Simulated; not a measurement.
# Li4Cl4, PBE with spin-orbit coupling: a self-consistent calculation at fixed positions

Program: an electronic-structure code (development build), plane waves with its own PAW datasets. The cell is a known structure type with other elements put in, at an estimated volume, with no exact symmetry. It was generated, and needn't be a real material.

## Input

Lengths are in Å, energies in eV and positions fractional. Keys for the starting density, mixing and convergence are left out.

```yaml
crystal:
  lattice:
    - [-2.56089649, 5.08716589, 2.60161518]
    - [2.5717172, -2.52582797, 5.17854112]
    - [2.59451198, 2.5580367, 0.00470697]
  atoms:
    - { symbol: Li, position: [0.941876, 0.984593, 0.018833] }
    - { symbol: Li, position: [0.018733, 0.528556, 0.447499] }
    - { symbol: Li, position: [0.525901, 0.750573, 0.683177] }
    - { symbol: Li, position: [0.515242, 0.231853, 0.240534] }
    - { symbol: Cl, position: [0.177174, 0.369579, 0.910902] }
    - { symbol: Cl, position: [0.243038, 0.845053, 0.427133] }
    - { symbol: Cl, position: [0.770152, 0.138176, 0.611191] }
    - { symbol: Cl, position: [0.764051, 0.6233, 0.119195] }
kpoints:
  mp_grid: { grid: [3, 3, 5], shift: [0.5, 0.5, 0.0] }
magnetization:
  noncollinear: true
  spin_orbit: true
scf:
  occupations: { method: gaussian, width: 0.13 }
hamiltonian:
  pseudopotentials: { kind: paw_fr }
  xc: pbe
basis:
  ecutwfc: 420
```

## Result

- Free energy: -5150.6150 eV per cell, -643.8269 eV per atom (its zero depends on the PAW datasets)
- Energy extrapolated to zero smearing: -5150.6150 eV per cell
- Valence electrons: 40
- k-points at the start of the run: 23
- Spin: spinor wavefunctions, with every site's spin moment under 0.01 μB

Electrons near each atom are the smooth valence density's integral over a sphere (radii in Å: Li 1.40, Cl 1.28). The spheres may overlap, only waves up to 11 Å⁻¹ are summed, and the values aren't ionic charges.

| Atom | Electrons |
|---|---|
| Li 1 | 2.83 |
| Li 2 | 3.10 |
| Li 3 | 2.66 |
| Li 4 | 2.49 |
| Cl 5 | 6.28 |
| Cl 6 | 6.27 |
| Cl 7 | 6.29 |
| Cl 8 | 6.29 |

Long-wave Fourier components of the smooth valence density, as its integral over the cell times exp(-iG·r), in electrons:

| h k l | d, Å | Re | Im |
|---|---|---|---|
| 0 1 0 | 6.228 | -0.85 | 0.92 |
| 1 0 0 | 5.934 | 4.11 | 1.65 |
| 1 -1 0 | 4.687 | -2.85 | 2.18 |
| 1 1 0 | 3.989 | -0.70 | -0.06 |
| 0 0 1 | 3.493 | -0.97 | -0.82 |
| 1 0 1 | 3.473 | 2.20 | 1.56 |
| 0 1 1 | 3.121 | -1.19 | -0.74 |
| 0 2 0 | 3.114 | -2.22 | -0.94 |
| 1 -1 1 | 3.084 | 0.89 | 0.33 |
| 1 1 1 | 2.984 | -6.86 | 1.30 |
| 0 1 -1 | 2.977 | -6.62 | -3.20 |
| 2 0 0 | 2.967 | -5.88 | -1.79 |
| 1 -2 0 | 2.959 | -6.42 | -0.06 |
| 2 -1 0 | 2.862 | 0.88 | 4.04 |

This state isn't known to be the ground state.
